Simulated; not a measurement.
# SnPtRu, PBE: a self-consistent calculation at fixed positions

Program: an electronic-structure code (development build), plane waves with its own PAW datasets. The cell is a known structure type with other elements put in, then strained and with its atoms displaced. It was generated, and needn't be a real material.

## Input

Lengths are in Å, energies in eV and positions fractional. Keys for the starting density, mixing and convergence are left out.

```yaml
crystal:
  lattice:
    - [0.017024, 3.167195, 3.166952]
    - [3.179318, 0.006511, 3.177465]
    - [3.188146, 3.186537, -0.002318]
  atoms:
    - { symbol: Sn, position: [0.983598, 0.026011, 0.012635] }
    - { symbol: Pt, position: [0.514352, 0.484337, 0.515545] }
    - { symbol: Ru, position: [0.23442, 0.326219, 0.197496] }
kpoints:
  mp_grid: { grid: [5, 5, 5], shift: [0.5, 0.0, 0.0] }
magnetization:
  spin_polarized: false
scf:
  occupations: { method: fermi_dirac }
  lower_state_search: "off"
hamiltonian:
  pseudopotentials: { kind: paw }
  xc: pbe
basis:
  ecutwfc: 420
```

## Result

- Free energy: -24425.3099 eV per cell, -8141.7700 eV per atom (its zero depends on the PAW datasets)
- Energy extrapolated to zero smearing: -24425.2515 eV per cell
- Valence electrons: 48
- k-points at the start of the run: 63
- Spin: not polarised

Electrons near each atom are the smooth valence density's integral over a sphere (radii in Å: Sn 1.40, Pt 1.40, Ru 1.40). The spheres may overlap, only waves up to 11 Å⁻¹ are summed, and the values aren't ionic charges.

| Atom | Electrons |
|---|---|
| Sn 1 | 12.27 |
| Pt 2 | 16.87 |
| Ru 3 | 15.17 |

Long-wave Fourier components of the smooth valence density, as its integral over the cell times exp(-iG·r), in electrons:

| h k l | d, Å | Re | Im |
|---|---|---|---|
| 0 0 1 | 3.677 | 0.48 | -10.2 |
| 1 1 1 | 3.673 | -2.72 | 11.1 |
| 0 1 0 | 3.663 | -8.51 | -12.7 |
| 1 0 0 | 3.647 | -2.13 | -9.06 |
| 0 1 1 | 3.175 | 9.59 | -0.52 |
| 1 0 1 | 3.174 | 10.5 | -6.20 |
| 1 1 0 | 3.173 | 10.5 | 3.40 |
| 1 1 2 | 2.254 | 20.2 | -0.85 |
| 0 1 -1 | 2.248 | 18.3 | -3.99 |
| 1 2 1 | 2.248 | 19.3 | -5.19 |
| 1 0 -1 | 2.242 | 20.4 | -0.44 |
| 2 1 1 | 2.239 | 20.4 | -1.27 |
| 1 -1 0 | 2.236 | 18.9 | 3.86 |
| 1 0 2 | 1.920 | -4.49 | 5.25 |

This state isn't known to be the ground state.
